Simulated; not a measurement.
# SnTiO3, PBE0: a self-consistent calculation at fixed positions

Program: an electronic-structure code (development build), plane waves with its own PAW datasets. The cell is a known structure type with other elements put in, then strained and with its atoms displaced. It was generated, and needn't be a real material.

## Input

Lengths are in Å, energies in eV and positions fractional. Keys for the starting density, mixing and convergence are left out.

```yaml
crystal:
  lattice:
    - [3.816424, -0.02747, 0.011394]
    - [-0.02747, 3.814989, 0.036624]
    - [0.011394, 0.036624, 3.870777]
  atoms:
    - { symbol: Sn, position: [0.997597, 0.005892, 0.994043], spin: 0.0 }
    - { symbol: Ti, position: [0.506069, 0.498863, 0.497417], spin: 1.0 }
    - { symbol: O, position: [0.990619, 0.507349, 0.489769], spin: 0.0 }
    - { symbol: O, position: [0.510681, 0.997528, 0.502492], spin: 0.0 }
    - { symbol: O, position: [0.500122, 0.492392, 0.006293], spin: 0.0 }
kpoints:
  mp_grid: { grid: [3, 3, 3], shift: [0, 0, 0] }
magnetization:
  spin_polarized: true
scf:
  occupations: { method: fermi_dirac }
hamiltonian:
  pseudopotentials: { kind: paw }
  xc: pbe0
basis:
  ecutwfc: 420
```

## Result

The hybrid ran on the mesh above. Its free energy and density were then corrected to a 5×5×5 mesh, by adding the change that a PBE run showed between the two meshes.

- Free energy: -10232.0654 eV per cell, -2046.4131 eV per atom (its zero depends on the PAW datasets)
- Valence electrons: 44
- k-points at the start of the run: 14
- Spin: collinear, with every site's spin moment under 0.01 μB

Electrons near each atom are the smooth valence density's integral over a sphere (radii in Å: Sn 1.40, Ti 1.40, O 0.95). The spheres may overlap, only waves up to 11 Å⁻¹ are summed, and the values aren't ionic charges.

| Atom | Electrons |
|---|---|
| Sn 1 | 11.92 |
| Ti 2 | 12.36 |
| O 3 | 5.80 |
| O 4 | 5.80 |
| O 5 | 5.78 |

Long-wave Fourier components of the smooth valence density, as the integral over the cell of the density times exp(-iG·r), in electrons:

| h k l | d, Å | Re | Im |
|---|---|---|---|
| 0 0 1 | 3.870 | -3.87 | -0.23 |
| 1 0 0 | 3.816 | -3.85 | 1.12 |
| 0 1 0 | 3.814 | -3.85 | -0.34 |
| 0 1 1 | 2.743 | 9.82 | 0.21 |
| 1 0 1 | 2.726 | 9.77 | -0.47 |
| 1 -1 0 | 2.717 | 9.74 | -0.23 |
| 1 0 -1 | 2.709 | 9.69 | -0.90 |
| 0 1 -1 | 2.691 | 9.62 | -1.57 |
| 1 1 0 | 2.678 | 9.60 | -0.02 |
| 1 -1 -1 | 2.234 | 11.2 | 0.31 |
| 1 1 1 | 2.221 | 11.1 | 0.24 |
| 1 -1 1 | 2.214 | 11.0 | 0.63 |
| 1 1 -1 | 2.184 | 10.9 | -0.09 |
| 0 0 2 | 1.935 | 18.3 | 0.57 |

This state isn't known to be the ground state. A hybrid can settle in a wrong state on a partly filled d or f shell, so these values are doubtful.
